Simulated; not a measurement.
# CrSb, PBEsol: a self-consistent calculation at fixed positions

Program: an electronic-structure code (development build), plane waves with its own PAW datasets. The cell is a known structure type with other elements put in, at an estimated volume. It was generated, and needn't be a real material.

## Input

Lengths are in Å, energies in eV and positions fractional. Keys for the starting density, mixing and convergence are left out.

```yaml
crystal:
  lattice:
    - [0.0, 2.81801538, 2.81801538]
    - [2.81801538, 0.0, 2.81801538]
    - [2.81801538, 2.81801538, 0.0]
  atoms:
    - { symbol: Cr, position: [0.0, 0.0, 0.0], spin: 3.0 }
    - { symbol: Sb, position: [0.5, 0.5, 0.5] }
kpoints:
  mp_grid: { grid: [6, 6, 6], shift: [0.0, 0.0, 0.0] }
magnetization:
  spin_polarized: true
scf:
  occupations: { method: fermi_dirac }
hamiltonian:
  pseudopotentials: { kind: paw }
  xc: pbesol
basis:
  ecutwfc: 420
```

## Result

- Free energy: -9756.4541 eV per cell, -4878.2271 eV per atom (its zero depends on the PAW datasets)
- Energy extrapolated to zero smearing: -9756.4314 eV per cell
- Valence electrons: 29
- k-points at the start of the run: 16
- Spin: collinear
- Total spin moment of the cell: about 3.1 μB

Electrons near each atom are the smooth valence density's integral over a sphere (radii in Å: Cr 1.40, Sb 1.40). The spheres may overlap, only waves up to 11 Å⁻¹ are summed, and the values aren't ionic charges. The spin moments are the program's own, from other spheres that don't overlap.

| Atom | Electrons | Spin moment, μB |
|---|---|---|
| Cr 1 | 13.04 | 3.19 |
| Sb 2 | 13.19 | -0.18 |

Long-wave Fourier components of the smooth valence density, as the integral over the cell of the density times exp(-iG·r), in electrons:

| h k l | d, Å | Re | Im |
|---|---|---|---|
| 0 1 0 | 3.254 | 0.37 | 0.00 |
| 1 0 0 | 3.254 | 0.37 | 0.00 |
| 1 1 1 | 3.254 | 0.37 | 0.00 |
| 0 0 1 | 3.254 | 0.37 | 0.00 |
| 0 1 1 | 2.818 | 17.3 | 0.00 |
| 1 0 1 | 2.818 | 17.3 | 0.00 |
| 1 1 0 | 2.818 | 17.3 | 0.00 |
| 1 2 1 | 1.993 | 12.5 | 0.00 |
| 2 1 1 | 1.993 | 12.5 | 0.00 |
| 0 1 -1 | 1.993 | 12.5 | 0.00 |
| 1 0 -1 | 1.993 | 12.5 | 0.00 |
| 1 1 2 | 1.993 | 12.5 | 0.00 |
| 1 -1 0 | 1.993 | 12.5 | 0.00 |
| 0 1 2 | 1.699 | 0.78 | 0.00 |

This state isn't known to be the ground state.
